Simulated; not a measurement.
# Tb2Se2, PBEsol +U with spin-orbit coupling: a self-consistent calculation at fixed positions

Program: an electronic-structure code (development build), plane waves with its own PAW datasets. The cell is a known structure type with other elements put in, at an estimated volume. It was generated, and needn't be a real material.

## Input

Lengths are in Å, energies in eV and positions fractional. Keys for the starting density, mixing and convergence are left out.

```yaml
crystal:
  lattice:
    - [2.903983, 2.903983, 5.807966]
    - [-2.903983, 2.903983, 0.0]
    - [2.903983, 2.903983, 0.0]
  atoms:
    - { symbol: Tb, position: [0.0, 0.0, 0.0], spin: 6, spin_axis: [0.70711, 0.70711, 0.0] }
    - { symbol: Tb, position: [0.5, 0.5, 0.0], spin: -6, spin_axis: [0.70711, 0.70711, 0.0] }
    - { symbol: Se, position: [0.0, 0.5, 0.5] }
    - { symbol: Se, position: [0.5, 0.0, 0.5] }
kpoints:
  mp_grid: { grid: [3, 5, 5], shift: [0.5, 0.5, 0.0] }
magnetization:
  noncollinear: true
  spin_orbit: true
scf:
  occupations: { method: fermi_dirac }
hamiltonian:
  pseudopotentials: { kind: paw_fr }
  xc: pbesol
  hubbard:
    projectors: all-electron-ortho-atomic
    sites: [{ species: Tb, l: f, u_eff: 6.29 }]
basis:
  ecutwfc: 420
```

## Result

- Free energy: -30551.0051 eV per cell, -7637.7513 eV per atom (its zero depends on the PAW datasets)
- Energy extrapolated to zero smearing: -30550.9681 eV per cell
- Valence electrons: 70
- k-points at the start of the run: 24
- Spin: spinor wavefunctions
- Total spin moment of the cell: about (0.0, 0.0, 0.0) μB

Electrons near each atom are the smooth valence density's integral over a sphere (radii in Å: Tb 1.40, Se 1.40). The spheres may overlap, only waves up to 11 Å⁻¹ are summed, and the values aren't ionic charges. The spin moments are the program's own, under a smooth weight round each atom that overlaps its neighbours', so an atom can show some of a neighbour's spin and they needn't add up to the total.

| Atom | Electrons | Spin moment (x, y, z), μB |
|---|---|---|
| Tb 1 | 16.68 | 4.08, 4.08, 0.01 |
| Tb 2 | 16.68 | -4.08, -4.08, -0.01 |
| Se 3 | 15.15 | 0.00, 0.00, 0.00 |
| Se 4 | 15.15 | 0.00, 0.00, 0.00 |

Eigenvalues of the Hubbard occupation matrices (spin and orbital together):

- Tb 1 4f: 0.00 0.01 0.01 0.01 0.01 0.02 0.99 1.00 1.00 1.00 1.00 1.00 1.00 1.00
- Tb 2 4f: 0.00 0.01 0.01 0.01 0.01 0.02 0.99 1.00 1.00 1.00 1.00 1.00 1.00 1.00

Long-wave Fourier components of the smooth valence density, as its integral over the cell times exp(-iG·r), in electrons:

| h k l | d, Å | Re | Im |
|---|---|---|---|
| 0 0 1 | 3.353 | 1.50 | 0.00 |
| 1 1 0 | 3.353 | 1.50 | 0.00 |
| 1 -1 0 | 3.353 | 1.50 | 0.00 |
| 2 0 1 | 3.353 | 1.50 | 0.00 |
| 1 1 1 | 2.904 | 43.6 | 0.00 |
| 1 -1 1 | 2.904 | 43.6 | 0.00 |
| 2 0 0 | 2.904 | 43.6 | 0.00 |
| 0 2 0 | 2.053 | 31.6 | 0.00 |
| 1 1 -1 | 2.053 | 31.6 | 0.00 |
| 1 -1 -1 | 2.053 | 31.6 | 0.00 |
| 2 0 2 | 2.053 | 31.6 | 0.00 |
| 3 1 1 | 2.053 | 31.6 | 0.00 |
| 3 -1 1 | 2.053 | 31.6 | 0.00 |
| 0 2 1 | 1.751 | -1.01 | 0.00 |

This state isn't known to be the ground state. An open f shell has many self-consistent states, and a run often ends in a higher one.
